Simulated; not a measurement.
# Zr2Co6B4, RPBE: a self-consistent calculation at fixed positions

Program: an electronic-structure code (development build), plane waves with its own PAW datasets. The cell is strained, with displaced atoms. It was generated, and needn't be a real material.

## Input

Lengths are in Å, energies in eV and positions fractional. Keys for the starting density, mixing and convergence are left out.

```yaml
crystal:
  lattice:
    - [2.333211, 4.25358, 0.072495]
    - [-2.446166, 4.318795, -0.162248]
    - [0.293779, -0.064851, 6.077158]
  atoms:
    - { symbol: Zr, position: [0.974953, 0.045332, 0.984146] }
    - { symbol: Zr, position: [0.039719, 0.955793, 0.502012] }
    - { symbol: Co, position: [0.483476, 0.496056, 0.234416] }
    - { symbol: Co, position: [0.486998, 0.508678, 0.747528] }
    - { symbol: Co, position: [0.503539, 0.021006, 0.252535] }
    - { symbol: Co, position: [0.485233, 0.018285, 0.749993] }
    - { symbol: Co, position: [0.988759, 0.524126, 0.255261] }
    - { symbol: Co, position: [0.001403, 0.525637, 0.755676] }
    - { symbol: B, position: [0.31227, 0.337487, 0.006174] }
    - { symbol: B, position: [0.328918, 0.362049, 0.515327] }
    - { symbol: B, position: [0.624983, 0.689339, 0.0078] }
    - { symbol: B, position: [0.653141, 0.689899, 0.51884] }
kpoints:
  mp_grid: { grid: [5, 4, 3], shift: [0.5, 0.5, 0.0] }
magnetization:
  spin_polarized: false
scf:
  occupations: { method: methfessel_paxton, width: 0.2048 }
  lower_state_search: "off"
hamiltonian:
  pseudopotentials: { kind: paw }
  xc: rpbe
basis:
  ecutwfc: 420
```

## Result

- Free energy: -39800.1897 eV per cell, -3316.6825 eV per atom (its zero depends on the PAW datasets)
- Energy extrapolated to zero smearing: -39800.1936 eV per cell
- Valence electrons: 138
- k-points at the start of the run: 30
- Spin: not polarised

Electrons near each atom are the smooth valence density's integral over a sphere (radii in Å: Zr 1.40, Co 1.39, B 1.15). The spheres may overlap, only waves up to 11 Å⁻¹ are summed, and the values aren't ionic charges.

| Atom | Electrons |
|---|---|
| Zr 1 | 10.13 |
| Zr 2 | 10.15 |
| Co 3 | 17.59 |
| Co 4 | 17.67 |
| Co 5 | 17.50 |
| Co 6 | 17.70 |
| Co 7 | 17.54 |
| Co 8 | 17.66 |
| B 9 | 3.29 |
| B 10 | 3.30 |
| B 11 | 3.09 |
| B 12 | 3.14 |

Long-wave Fourier components of the smooth valence density, as its integral over the cell times exp(-iG·r), in electrons:

| h k l | d, Å | Re | Im |
|---|---|---|---|
| 0 0 1 | 6.055 | 1.05 | 1.49 |
| 1 1 0 | 4.284 | -16.3 | 7.65 |
| 0 1 0 | 4.207 | -17.1 | 1.82 |
| 1 0 0 | 4.118 | -17.2 | -4.10 |
| 0 1 -1 | 3.620 | 0.11 | -4.85 |
| 1 0 1 | 3.530 | 1.41 | 3.07 |
| 1 1 -1 | 3.529 | -0.97 | -2.14 |
| 1 1 1 | 3.466 | 3.11 | -0.43 |
| 0 1 1 | 3.311 | -2.47 | -3.23 |
| 1 0 -1 | 3.293 | -3.02 | 1.64 |
| 0 0 2 | 3.027 | -58.5 | -0.62 |
| 0 1 -2 | 2.576 | 29.7 | -3.43 |
| 1 0 2 | 2.531 | 29.0 | 6.44 |
| 1 1 -2 | 2.495 | 29.7 | -3.64 |

This state isn't known to be the ground state.
